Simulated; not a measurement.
# B8Rb2Er2, r2SCAN: a self-consistent calculation at fixed positions

Program: an electronic-structure code (development build), plane waves with its own PAW datasets. The cell is a known structure type with other elements put in, at an estimated volume. It was generated, and needn't be a real material.

## Input

Lengths are in Å, energies in eV and positions fractional. Keys for the starting density, mixing and convergence are left out.

```yaml
crystal:
  lattice:
    - [5.258817, 0.0, 0.0]
    - [0.0, 5.258817, 0.0]
    - [0.0, 0.0, 6.90087]
  atoms:
    - { symbol: B, position: [0.60675, 0.10675, 0.29696] }
    - { symbol: B, position: [0.39325, 0.60675, 0.29696] }
    - { symbol: B, position: [0.89325, 0.39325, 0.29696] }
    - { symbol: B, position: [0.10675, 0.89325, 0.29696] }
    - { symbol: B, position: [0.60675, 0.39325, 0.70304] }
    - { symbol: B, position: [0.39325, 0.89325, 0.70304] }
    - { symbol: B, position: [0.89325, 0.10675, 0.70304] }
    - { symbol: B, position: [0.10675, 0.60675, 0.70304] }
    - { symbol: Rb, position: [0.25, 0.25, 0.0] }
    - { symbol: Rb, position: [0.75, 0.75, 0.0] }
    - { symbol: Er, position: [0.25, 0.25, 0.5] }
    - { symbol: Er, position: [0.75, 0.75, 0.5] }
kpoints:
  mp_grid: { grid: [4, 4, 3], shift: [0.5, 0.5, 0.0] }
magnetization:
  spin_polarized: false
scf:
  occupations: { method: fermi_dirac }
  lower_state_search: standard
hamiltonian:
  pseudopotentials: { kind: paw }
  xc: r2scan
basis:
  ecutwfc: 500
```

## Result

- Free energy: -31979.9746 eV per cell, -2664.9979 eV per atom (its zero depends on the PAW datasets)
- Energy extrapolated to zero smearing: -31979.6212 eV per cell
- Valence electrons: 86
- k-points at the start of the run: 24 (the crystal's symmetry wasn't imposed)
- Spin: not polarised

Electrons near each atom are the smooth valence density's integral over a sphere (radii in Å: B 1.15, Rb 1.40, Er 1.40). The spheres may overlap, only waves up to 11 Å⁻¹ are summed, and the values aren't ionic charges.

| Atom | Electrons |
|---|---|
| B 1 | 2.36 |
| B 2 | 2.36 |
| B 3 | 2.36 |
| B 4 | 2.36 |
| B 5 | 2.36 |
| B 6 | 2.36 |
| B 7 | 2.36 |
| B 8 | 2.36 |
| Rb 9 | 7.61 |
| Rb 10 | 7.61 |
| Er 11 | 20.42 |
| Er 12 | 20.42 |

Long-wave Fourier components of the smooth valence density, as its integral over the cell times exp(-iG·r), in electrons:

| h k l | d, Å | Re | Im |
|---|---|---|---|
| 0 0 1 | 6.901 | -31.0 | 0.00 |
| 1 1 0 | 3.719 | -38.0 | 0.00 |
| 1 -1 0 | 3.719 | 38.0 | 0.00 |
| 0 0 2 | 3.450 | 30.6 | 0.00 |
| 1 1 1 | 3.273 | 20.2 | 0.00 |
| 1 1 -1 | 3.273 | 20.2 | 0.00 |
| 1 -1 1 | 3.273 | -20.2 | 0.00 |
| 1 -1 -1 | 3.273 | -20.2 | 0.00 |
| 0 2 0 | 2.629 | -31.4 | 0.00 |
| 2 0 0 | 2.629 | -31.4 | 0.00 |
| 1 1 2 | 2.529 | -34.3 | -0.01 |
| 1 1 -2 | 2.529 | -34.3 | 0.01 |
| 1 -1 2 | 2.529 | 34.3 | -0.01 |
| 1 -1 -2 | 2.529 | 34.3 | 0.01 |

This state isn't known to be the ground state.
